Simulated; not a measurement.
# Sr2InTaN6, a composed functional: a self-consistent calculation at fixed positions

Program: an electronic-structure code (development build), plane waves with its own PAW datasets. The cell is a known structure type with other elements put in, at an estimated volume. It was generated, and needn't be a real material.

## Input

Lengths are in Å, energies in eV and positions fractional. Keys for the starting density, mixing and convergence are left out.

```yaml
crystal:
  lattice:
    - [0.0, 4.162566, 4.162566]
    - [4.162566, 0.0, 4.162566]
    - [4.162566, 4.162566, 0.0]
  atoms:
    - { symbol: Sr, position: [0.25, 0.25, 0.25] }
    - { symbol: Sr, position: [0.75, 0.75, 0.75] }
    - { symbol: In, position: [0.0, 0.0, 0.0] }
    - { symbol: Ta, position: [0.5, 0.5, 0.5] }
    - { symbol: "N", position: [0.7451, 0.2549, 0.2549] }
    - { symbol: "N", position: [0.2549, 0.7451, 0.2549] }
    - { symbol: "N", position: [0.2549, 0.7451, 0.7451] }
    - { symbol: "N", position: [0.7451, 0.2549, 0.7451] }
    - { symbol: "N", position: [0.2549, 0.2549, 0.7451] }
    - { symbol: "N", position: [0.7451, 0.7451, 0.2549] }
kpoints:
  mp_grid: { grid: [4, 4, 4], shift: [0.0, 0.0, 0.0] }
magnetization:
  spin_polarized: false
scf:
  occupations: { method: fermi_dirac }
  lower_state_search: "off"
hamiltonian:
  pseudopotentials: { kind: paw }
  xc: { exchange: r2scan, correlation: pbe }
basis:
  ecutwfc: 500
```

## Result

- Free energy: -24971.9521 eV per cell, -2497.1952 eV per atom (its zero depends on the PAW datasets)
- Energy extrapolated to zero smearing: -24971.8166 eV per cell
- Valence electrons: 76
- k-points at the start of the run: 8
- Spin: not polarised

Electrons near each atom are the smooth valence density's integral over a sphere (radii in Å: Sr 1.40, In 1.40, Ta 1.40, N 1.02). The spheres may overlap, only waves up to 11 Å⁻¹ are summed, and the values aren't ionic charges.

| Atom | Electrons |
|---|---|
| Sr 1 | 7.99 |
| Sr 2 | 7.99 |
| In 3 | 12.04 |
| Ta 4 | 11.86 |
| N 5 | 4.75 |
| N 6 | 4.75 |
| N 7 | 4.75 |
| N 8 | 4.75 |
| N 9 | 4.75 |
| N 10 | 4.75 |

Long-wave Fourier components of the smooth valence density, as its integral over the cell times exp(-iG·r), in electrons:

| h k l | d, Å | Re | Im |
|---|---|---|---|
| 0 0 1 | 4.806 | -0.24 | 0.00 |
| 0 1 0 | 4.806 | -0.24 | 0.00 |
| 1 0 0 | 4.806 | -0.24 | 0.00 |
| 1 1 1 | 4.806 | -0.24 | 0.00 |
| 0 1 1 | 4.163 | 13.9 | 0.00 |
| 1 0 1 | 4.163 | 13.9 | 0.00 |
| 1 1 0 | 4.163 | 13.9 | 0.00 |
| 0 1 -1 | 2.943 | 16.0 | 0.00 |
| 1 0 -1 | 2.943 | 16.0 | 0.00 |
| 1 1 2 | 2.943 | 16.0 | 0.00 |
| 1 2 1 | 2.943 | 16.0 | 0.00 |
| 1 -1 0 | 2.943 | 16.0 | 0.00 |
| 2 1 1 | 2.943 | 16.0 | 0.00 |
| 0 1 2 | 2.510 | 1.46 | 0.00 |

This state isn't known to be the ground state.
